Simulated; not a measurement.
# Mg8La4, r2SCAN with spin-orbit coupling: a self-consistent calculation at fixed positions

Program: an electronic-structure code (development build), plane waves with its own PAW datasets. The cell is a known structure type with other elements put in, then strained and with its atoms displaced. It was generated, and needn't be a real material.

## Input

Lengths are in Å, energies in eV and positions fractional. Keys for the starting density, mixing and convergence are left out.

```yaml
crystal:
  lattice:
    - [3.034626, 5.505521, -0.004287]
    - [-3.3113, 5.665259, 4.8e-05]
    - [-0.007005, -0.003955, 10.253252]
  atoms:
    - { symbol: Mg, position: [0.789053, 0.907664, 0.250446] }
    - { symbol: Mg, position: [0.120936, 0.735199, 0.76418] }
    - { symbol: Mg, position: [0.352978, 0.80026, 0.270609] }
    - { symbol: Mg, position: [0.116895, 0.186969, 0.773985] }
    - { symbol: Mg, position: [0.884524, 0.313276, 0.245596] }
    - { symbol: Mg, position: [0.696057, 0.17779, 0.726744] }
    - { symbol: La, position: [0.308856, 0.437191, 0.085219] }
    - { symbol: La, position: [0.716599, 0.657916, 0.524845] }
    - { symbol: La, position: [0.329698, 0.299725, 0.464732] }
    - { symbol: La, position: [0.614706, 0.679351, 0.928822] }
    - { symbol: Mg, position: [0.986652, 0.010471, 0.974945] }
    - { symbol: Mg, position: [0.975553, 0.024979, 0.503939] }
kpoints:
  mp_grid: { grid: [4, 3, 2], shift: [0.5, 0.5, 0.0] }
magnetization:
  noncollinear: true
  spin_orbit: true
scf:
  occupations: { method: gaussian, width: 0.1945 }
hamiltonian:
  pseudopotentials: { kind: paw_fr }
  xc: r2scan
basis:
  ecutwfc: 500
```

## Result

- Free energy: -40412.7868 eV per cell, -3367.7322 eV per atom (its zero depends on the PAW datasets)
- Energy extrapolated to zero smearing: -40412.6825 eV per cell
- Valence electrons: 124
- k-points at the start of the run: 12
- Spin: spinor wavefunctions, with every site's spin moment under 0.01 μB

Electrons near each atom are the smooth valence density's integral over a sphere (radii in Å: Mg 1.40, La 1.40). The spheres may overlap, only waves up to 11 Å⁻¹ are summed, and the values aren't ionic charges.

| Atom | Electrons |
|---|---|
| Mg 1 | 8.86 |
| Mg 2 | 8.93 |
| Mg 3 | 8.89 |
| Mg 4 | 8.93 |
| Mg 5 | 8.85 |
| Mg 6 | 8.94 |
| La 7 | 8.16 |
| La 8 | 8.18 |
| La 9 | 8.17 |
| La 10 | 8.14 |
| Mg 11 | 8.96 |
| Mg 12 | 8.92 |

Long-wave Fourier components of the smooth valence density, as its integral over the cell times exp(-iG·r), in electrons:

| h k l | d, Å | Re | Im |
|---|---|---|---|
| 0 0 1 | 10.253 | -2.24 | 0.17 |
| 0 1 0 | 5.635 | 13.3 | -0.95 |
| 1 1 0 | 5.580 | 18.1 | -1.81 |
| 1 0 0 | 5.398 | 16.9 | 4.41 |
| 0 0 2 | 5.127 | -11.8 | 5.87 |
| 0 1 1 | 4.940 | 2.19 | 7.64 |
| 0 1 -1 | 4.936 | -8.32 | 1.24 |
| 1 1 -1 | 4.903 | 9.68 | -5.52 |
| 1 1 1 | 4.900 | 3.35 | 3.95 |
| 1 0 -1 | 4.780 | -2.25 | -11.7 |
| 1 0 1 | 4.773 | 3.25 | 2.92 |
| 0 1 2 | 3.794 | -9.91 | 7.19 |
| 0 1 -2 | 3.790 | 1.12 | -3.75 |
| 1 1 -2 | 3.777 | -14.4 | 1.18 |

This state isn't known to be the ground state.
